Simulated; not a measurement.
# Hg4W3, r2SCAN: a self-consistent calculation at fixed positions

Program: an electronic-structure code (development build), plane waves with its own PAW datasets. The cell is a known structure type with other elements put in, at an estimated volume. It was generated, and needn't be a real material.

## Input

Lengths are in Å, energies in eV and positions fractional. Keys for the starting density, mixing and convergence are left out.

```yaml
crystal:
  lattice:
    - [0.0, 3.53125, 0.0]
    - [6.700821, -1.765625, 0.0]
    - [2.885673, 0.0, -5.66346]
  atoms:
    - { symbol: Hg, position: [0.107, 0.214, 0.555] }
    - { symbol: Hg, position: [0.893, 0.786, 0.445] }
    - { symbol: W, position: [0.0, 0.0, 0.0] }
    - { symbol: Hg, position: [0.637, 0.274, 0.031] }
    - { symbol: Hg, position: [0.363, 0.726, 0.969] }
    - { symbol: W, position: [0.253, 0.506, 0.7] }
    - { symbol: W, position: [0.747, 0.494, 0.3] }
kpoints:
  mp_grid: { grid: [5, 3, 3], shift: [0.0, 0.0, 0.0] }
magnetization:
  spin_polarized: false
scf:
  occupations: { method: gaussian, width: 0.035 }
  lower_state_search: "off"
hamiltonian:
  pseudopotentials: { kind: paw }
  xc: r2scan
basis:
  ecutwfc: 500
```

## Result

- Free energy: -86489.5371 eV per cell, -12355.6482 eV per atom (its zero depends on the PAW datasets)
- Energy extrapolated to zero smearing: -86489.5359 eV per cell
- Valence electrons: 122
- k-points at the start of the run: 23
- Spin: not polarised

Electrons near each atom are the smooth valence density's integral over a sphere (radii in Å: Hg 1.40, W 1.40). The spheres may overlap, only waves up to 11 Å⁻¹ are summed, and the values aren't ionic charges.

| Atom | Electrons |
|---|---|
| Hg 1 | 19.10 |
| Hg 2 | 19.10 |
| W 3 | 12.65 |
| Hg 4 | 19.04 |
| Hg 5 | 19.04 |
| W 6 | 12.64 |
| W 7 | 12.64 |

Long-wave Fourier components of the smooth valence density, as its integral over the cell times exp(-iG·r), in electrons:

| h k l | d, Å | Re | Im |
|---|---|---|---|
| 0 1 0 | 5.971 | -9.12 | 0.00 |
| 0 0 1 | 5.663 | 5.81 | 0.00 |
| 0 1 1 | 5.558 | 10.1 | 0.00 |
| 0 1 -1 | 3.408 | 0.50 | 0.00 |
| 1 0 0 | 3.386 | 11.6 | 0.00 |
| 1 -1 0 | 3.386 | 11.6 | 0.00 |
| 0 2 1 | 3.339 | 7.31 | 0.00 |
| 0 1 2 | 3.177 | -4.41 | 0.00 |
| 1 0 1 | 3.087 | -3.92 | 0.00 |
| 1 -1 -1 | 3.087 | -3.92 | 0.00 |
| 0 2 0 | 2.985 | -24.2 | 0.00 |
| 0 0 2 | 2.832 | 35.9 | 0.00 |
| 0 2 2 | 2.779 | -45.1 | 0.00 |
| 1 0 -1 | 2.754 | -45.9 | 0.00 |

This state isn't known to be the ground state.
